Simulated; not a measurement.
# Tl2K2O2, PBE: a self-consistent calculation at fixed positions

Program: an electronic-structure code (development build), plane waves with its own PAW datasets. The cell is strained, with displaced atoms. It was generated, and needn't be a real material.

## Input

Lengths are in Å, energies in eV and positions fractional. Keys for the starting density, mixing and convergence are left out.

```yaml
crystal:
  lattice:
    - [-0.01282, 3.69994, 0.050951]
    - [6.575667, -1.872753, -0.027897]
    - [1.824836, -0.091129, -5.855776]
  atoms:
    - { symbol: Tl, position: [0.371351, 0.719372, 0.856265] }
    - { symbol: Tl, position: [0.631666, 0.27951, 0.1558] }
    - { symbol: K, position: [0.14308, 0.24725, 0.675786] }
    - { symbol: K, position: [0.867962, 0.758068, 0.344317] }
    - { symbol: O, position: [0.740849, 0.492003, 0.755734] }
    - { symbol: O, position: [0.231475, 0.499325, 0.229345] }
kpoints:
  mp_grid: { grid: [5, 3, 3], shift: [0.5, 0.0, 0.5] }
magnetization:
  spin_polarized: false
scf:
  occupations: { method: fermi_dirac }
  lower_state_search: "off"
hamiltonian:
  pseudopotentials: { kind: paw }
  xc: pbe
basis:
  ecutwfc: 420
```

## Result

- Free energy: -27099.3627 eV per cell, -4516.5604 eV per atom (its zero depends on the PAW datasets)
- Energy extrapolated to zero smearing: -27099.3626 eV per cell
- Valence electrons: 56
- k-points at the start of the run: 23
- Spin: not polarised

Electrons near each atom are the smooth valence density's integral over a sphere (radii in Å: Tl 1.40, K 1.40, O 0.95). The spheres may overlap, only waves up to 11 Å⁻¹ are summed, and the values aren't ionic charges.

| Atom | Electrons |
|---|---|
| Tl 1 | 11.25 |
| Tl 2 | 11.25 |
| K 3 | 7.89 |
| K 4 | 7.87 |
| O 5 | 5.52 |
| O 6 | 5.53 |

Long-wave Fourier components of the smooth valence density, as the integral over the cell of the density times exp(-iG·r), in electrons:

| h k l | d, Å | Re | Im |
|---|---|---|---|
| 0 1 0 | 6.271 | -15.1 | -0.35 |
| 0 0 1 | 5.853 | 6.04 | 0.07 |
| 0 1 1 | 5.104 | -7.13 | -0.39 |
| 0 1 -1 | 3.757 | 0.17 | 0.03 |
| 1 0 0 | 3.549 | -3.44 | -0.13 |
| 1 -1 0 | 3.546 | -1.15 | -0.08 |
| 1 -1 -1 | 3.195 | -3.44 | 0.05 |
| 0 2 1 | 3.187 | 2.28 | -0.42 |
| 0 2 0 | 3.135 | -14.6 | 0.76 |
| 1 0 1 | 3.115 | -3.13 | -1.70 |
| 0 1 2 | 3.019 | -12.3 | 3.25 |
| 1 0 -1 | 2.961 | -14.4 | -0.31 |
| 0 0 2 | 2.927 | -18.0 | 0.09 |
| 1 -1 1 | 2.893 | -13.7 | 2.33 |

This state isn't known to be the ground state.
